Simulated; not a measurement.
# Pd4Se8, r2SCAN: a self-consistent calculation at fixed positions

Program: an electronic-structure code (development build), plane waves with its own PAW datasets. The cell matches entry 1539273 of the Crystallography Open Database, at 1.035 times its volume per atom.

## Input

Lengths are in Å, energies in eV and positions fractional. Keys for the starting density, mixing and convergence are left out.

```yaml
crystal:
  lattice:
    - [5.78578026, 0.0, 0.0]
    - [0.0, 5.86670027, 0.0]
    - [0.0, 0.0, 7.75820535]
  atoms:
    - { symbol: Pd, position: [0.0, 0.0, 0.0] }
    - { symbol: Pd, position: [0.5, 0.0, 0.5] }
    - { symbol: Pd, position: [0.5, 0.5, 0.0] }
    - { symbol: Pd, position: [0.0, 0.5, 0.5] }
    - { symbol: Se, position: [0.39, 0.38, 0.41] }
    - { symbol: Se, position: [0.11, 0.62, 0.91] }
    - { symbol: Se, position: [0.89, 0.12, 0.59] }
    - { symbol: Se, position: [0.61, 0.88, 0.09] }
    - { symbol: Se, position: [0.61, 0.62, 0.59] }
    - { symbol: Se, position: [0.89, 0.38, 0.09] }
    - { symbol: Se, position: [0.11, 0.88, 0.41] }
    - { symbol: Se, position: [0.39, 0.12, 0.91] }
kpoints:
  mp_grid: { grid: [3, 3, 3], shift: [0.5, 0.0, 0.0] }
magnetization:
  spin_polarized: false
scf:
  occupations: { method: fermi_dirac }
  lower_state_search: "off"
hamiltonian:
  pseudopotentials: { kind: paw }
  xc: r2scan
basis:
  ecutwfc: 500
```

## Result

- Free energy: -71771.8424 eV per cell, -5980.9869 eV per atom (its zero depends on the PAW datasets)
- Energy extrapolated to zero smearing: -71771.8263 eV per cell
- Valence electrons: 200
- k-points at the start of the run: 8
- Spin: not polarised

Electrons near each atom are the smooth valence density's integral over a sphere (radii in Å: Pd 1.40, Se 1.40). The spheres may overlap, only waves up to 11 Å⁻¹ are summed, and the values aren't ionic charges.

| Atom | Electrons |
|---|---|
| Pd 1 | 17.44 |
| Pd 2 | 17.44 |
| Pd 3 | 17.44 |
| Pd 4 | 17.44 |
| Se 5 | 15.12 |
| Se 6 | 15.12 |
| Se 7 | 15.12 |
| Se 8 | 15.12 |
| Se 9 | 15.12 |
| Se 10 | 15.12 |
| Se 11 | 15.12 |
| Se 12 | 15.12 |

Long-wave Fourier components of the smooth valence density, as its integral over the cell times exp(-iG·r), in electrons:

| h k l | d, Å | Re | Im |
|---|---|---|---|
| 0 0 2 | 3.879 | 96.9 | 0.00 |
| 1 1 1 | 3.638 | 7.36 | 0.00 |
| 1 1 -1 | 3.638 | 7.36 | 0.00 |
| 1 -1 1 | 3.638 | 7.36 | 0.00 |
| 1 -1 -1 | 3.638 | 7.36 | 0.00 |
| 1 0 2 | 3.222 | 51.8 | 0.00 |
| 1 0 -2 | 3.222 | -51.8 | 0.00 |
| 0 2 0 | 2.933 | 51.4 | 0.00 |
| 2 0 0 | 2.893 | 61.4 | 0.00 |
| 1 1 2 | 2.824 | -39.7 | 0.00 |
| 1 1 -2 | 2.824 | 39.7 | 0.00 |
| 1 -1 2 | 2.824 | 39.7 | 0.00 |
| 1 -1 -2 | 2.824 | -39.7 | 0.00 |
| 0 2 1 | 2.744 | 43.8 | 0.00 |

This state isn't known to be the ground state.
